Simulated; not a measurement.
# Ge4Fe4, PBE: a self-consistent calculation at fixed positions

Program: an electronic-structure code (development build), plane waves with its own PAW datasets. The cell matches entry 1524803 of the Crystallography Open Database, at 1.017 times its volume per atom.

## Input

Lengths are in Å, energies in eV and positions fractional. Keys for the starting density, mixing and convergence are left out.

```yaml
crystal:
  lattice:
    - [4.715651, 0.0, 0.0]
    - [0.0, 4.715651, 0.0]
    - [0.0, 0.0, 4.715651]
  atoms:
    - { symbol: Ge, position: [0.842, 0.842, 0.842] }
    - { symbol: Ge, position: [0.658, 0.158, 0.342] }
    - { symbol: Ge, position: [0.342, 0.658, 0.158] }
    - { symbol: Ge, position: [0.158, 0.342, 0.658] }
    - { symbol: Fe, position: [0.135, 0.135, 0.135] }
    - { symbol: Fe, position: [0.365, 0.865, 0.635] }
    - { symbol: Fe, position: [0.635, 0.365, 0.865] }
    - { symbol: Fe, position: [0.865, 0.635, 0.365] }
kpoints:
  mp_grid: { grid: [4, 4, 4], shift: [0.5, 0.5, 0.5] }
magnetization:
  spin_polarized: false
scf:
  occupations: { method: fermi_dirac }
  lower_state_search: "off"
hamiltonian:
  pseudopotentials: { kind: paw }
  xc: pbe
basis:
  ecutwfc: 420
```

## Result

- Free energy: -35102.3787 eV per cell, -4387.7973 eV per atom (its zero depends on the PAW datasets)
- Energy extrapolated to zero smearing: -35102.2190 eV per cell
- Valence electrons: 120
- k-points at the start of the run: 4
- Spin: not polarised

Electrons near each atom are the smooth valence density's integral over a sphere (radii in Å: Ge 1.40, Fe 1.40). The spheres may overlap, only waves up to 11 Å⁻¹ are summed, and the values aren't ionic charges.

| Atom | Electrons |
|---|---|
| Ge 1 | 13.26 |
| Ge 2 | 13.26 |
| Ge 3 | 13.26 |
| Ge 4 | 13.26 |
| Fe 5 | 16.01 |
| Fe 6 | 16.01 |
| Fe 7 | 16.01 |
| Fe 8 | 16.01 |

Long-wave Fourier components of the smooth valence density, as its integral over the cell times exp(-iG·r), in electrons:

| h k l | d, Å | Re | Im |
|---|---|---|---|
| 0 1 1 | 3.334 | 0.00 | -5.46 |
| 0 1 -1 | 3.334 | 0.00 | -5.46 |
| 1 0 1 | 3.334 | 0.00 | -5.46 |
| 1 0 -1 | 3.334 | 0.00 | 5.46 |
| 1 1 0 | 3.334 | 0.00 | -5.46 |
| 1 -1 0 | 3.334 | 0.00 | -5.46 |
| 1 1 1 | 2.723 | 18.4 | -3.25 |
| 1 1 -1 | 2.723 | 18.4 | 3.25 |
| 1 -1 1 | 2.723 | 18.4 | 3.25 |
| 1 -1 -1 | 2.723 | 18.4 | -3.25 |
| 0 0 2 | 2.358 | -18.1 | 0.00 |
| 0 2 0 | 2.358 | -18.1 | 0.00 |
| 2 0 0 | 2.358 | -18.1 | 0.00 |
| 0 1 2 | 2.109 | 0.00 | -7.90 |

This state isn't known to be the ground state.
